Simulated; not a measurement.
# SnTiPt, HSE06: a self-consistent calculation at fixed positions

Program: an electronic-structure code (development build), plane waves with its own PAW datasets. The cell is strained, with displaced atoms. It was generated, and needn't be a real material.

## Input

Lengths are in Å, energies in eV and positions fractional. Keys for the starting density, mixing and convergence are left out.

```yaml
crystal:
  lattice:
    - [0.069143, 3.174418, 3.20289]
    - [3.16107, 0.134744, 3.137289]
    - [3.154221, 3.101967, 0.141593]
  atoms:
    - { symbol: Sn, position: [0.447168, 0.555785, 0.500121], spin: 0.0 }
    - { symbol: Ti, position: [0.914827, 0.041778, 0.08196], spin: 1.0 }
    - { symbol: Pt, position: [0.252543, 0.18803, 0.216341], spin: 0.0 }
kpoints:
  mp_grid: { grid: [3, 3, 3], shift: [0, 0, 0] }
magnetization:
  spin_polarized: true
scf:
  occupations: { method: fermi_dirac }
hamiltonian:
  pseudopotentials: { kind: paw }
  xc: hse06
basis:
  ecutwfc: 420
```

## Result

The hybrid ran on the mesh above. Its free energy and density were then corrected to a 5×5×5 mesh, by adding the change that a PBE run showed between the two meshes.

- Free energy: -21052.5446 eV per cell, -7017.5149 eV per atom (its zero depends on the PAW datasets)
- Valence electrons: 44
- k-points at the start of the run: 14
- Spin: collinear
- Total spin moment of the cell: about 0.0 μB

Electrons near each atom are the smooth valence density's integral over a sphere (radii in Å: Sn 1.40, Ti 1.40, Pt 1.40). The spheres may overlap, only waves up to 11 Å⁻¹ are summed, and the values aren't ionic charges. The spin moments are the program's own, from other spheres that don't overlap.

| Atom | Electrons | Spin moment, μB |
|---|---|---|
| Sn 1 | 12.80 | 0.00 |
| Ti 2 | 10.93 | 0.01 |
| Pt 3 | 17.62 | 0.00 |

Long-wave Fourier components of the smooth valence density, as the integral over the cell of the density times exp(-iG·r), in electrons:

| h k l | d, Å | Re | Im |
|---|---|---|---|
| 1 1 1 | 3.710 | -8.66 | 8.85 |
| 1 0 0 | 3.602 | -2.12 | -11.5 |
| 0 1 0 | 3.499 | 3.90 | -10.4 |
| 0 0 1 | 3.489 | 0.44 | -16.1 |
| 0 1 1 | 3.122 | 3.87 | -14.5 |
| 1 1 0 | 3.093 | 5.05 | -2.27 |
| 1 0 1 | 3.065 | 4.27 | 0.70 |
| 2 1 1 | 2.254 | 17.4 | 7.55 |
| 1 2 1 | 2.224 | 14.4 | 1.46 |
| 1 1 2 | 2.208 | 15.0 | 1.49 |
| 1 0 -1 | 2.172 | 15.2 | 4.87 |
| 1 -1 0 | 2.167 | 14.7 | 4.53 |
| 0 1 -1 | 2.108 | 17.1 | 0.65 |
| 2 2 1 | 1.917 | 4.31 | -2.98 |

This state isn't known to be the ground state. The atoms' spin moments are those before the correction to the finer mesh.
